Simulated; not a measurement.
# DyPb3, PBE: a self-consistent calculation at fixed positions

Program: an electronic-structure code (development build), plane waves with its own PAW datasets. The cell is strained, with displaced atoms. It was generated, and needn't be a real material.

## Input

Lengths are in Å, energies in eV and positions fractional. Keys for the starting density, mixing and convergence are left out.

```yaml
crystal:
  lattice:
    - [4.878241, 0.058104, -0.095456]
    - [0.058104, 4.882582, 0.070552]
    - [-0.095456, 0.070552, 4.899852]
  atoms:
    - { symbol: Dy, position: [0.991619, 0.991641, 0.989954] }
    - { symbol: Pb, position: [0.953449, 0.48878, 0.483723] }
    - { symbol: Pb, position: [0.475456, 0.011727, 0.488216] }
    - { symbol: Pb, position: [0.515728, 0.475914, 0.003316] }
kpoints:
  mp_grid: { grid: [4, 4, 4], shift: [0.5, 0.0, 0.5] }
magnetization:
  spin_polarized: false
scf:
  occupations: { method: fermi_dirac }
  lower_state_search: "off"
hamiltonian:
  pseudopotentials: { kind: paw }
  xc: pbe
basis:
  ecutwfc: 420
```

## Result

- Free energy: -46322.5130 eV per cell, -11580.6283 eV per atom (its zero depends on the PAW datasets)
- Energy extrapolated to zero smearing: -46322.1126 eV per cell
- Valence electrons: 62
- k-points at the start of the run: 32
- Spin: not polarised

Electrons near each atom are the smooth valence density's integral over a sphere (radii in Å: Dy 1.40, Pb 1.40). The spheres may overlap, only waves up to 11 Å⁻¹ are summed, and the values aren't ionic charges.

| Atom | Electrons |
|---|---|
| Dy 1 | 17.86 |
| Pb 2 | 12.05 |
| Pb 3 | 12.04 |
| Pb 4 | 12.06 |

Long-wave Fourier components of the smooth valence density, as its integral over the cell times exp(-iG·r), in electrons:

| h k l | d, Å | Re | Im |
|---|---|---|---|
| 0 0 1 | 4.895 | 5.60 | -1.09 |
| 0 1 0 | 4.880 | 5.65 | -2.31 |
| 1 0 0 | 4.874 | 5.25 | 3.36 |
| 1 0 -1 | 3.525 | 5.45 | -0.41 |
| 0 1 1 | 3.508 | 5.14 | 1.95 |
| 1 1 0 | 3.492 | 5.78 | -1.85 |
| 1 -1 0 | 3.407 | 5.40 | -5.83 |
| 0 1 -1 | 3.406 | 5.44 | -0.62 |
| 1 0 1 | 3.388 | 5.61 | 1.25 |
| 1 -1 -1 | 2.862 | 33.2 | -0.44 |
| 1 1 -1 | 2.853 | 33.2 | 2.90 |
| 1 1 1 | 2.833 | 32.2 | 6.49 |
| 1 -1 1 | 2.735 | 31.1 | 3.09 |
| 0 0 2 | 2.448 | 28.0 | 3.14 |

This state isn't known to be the ground state.
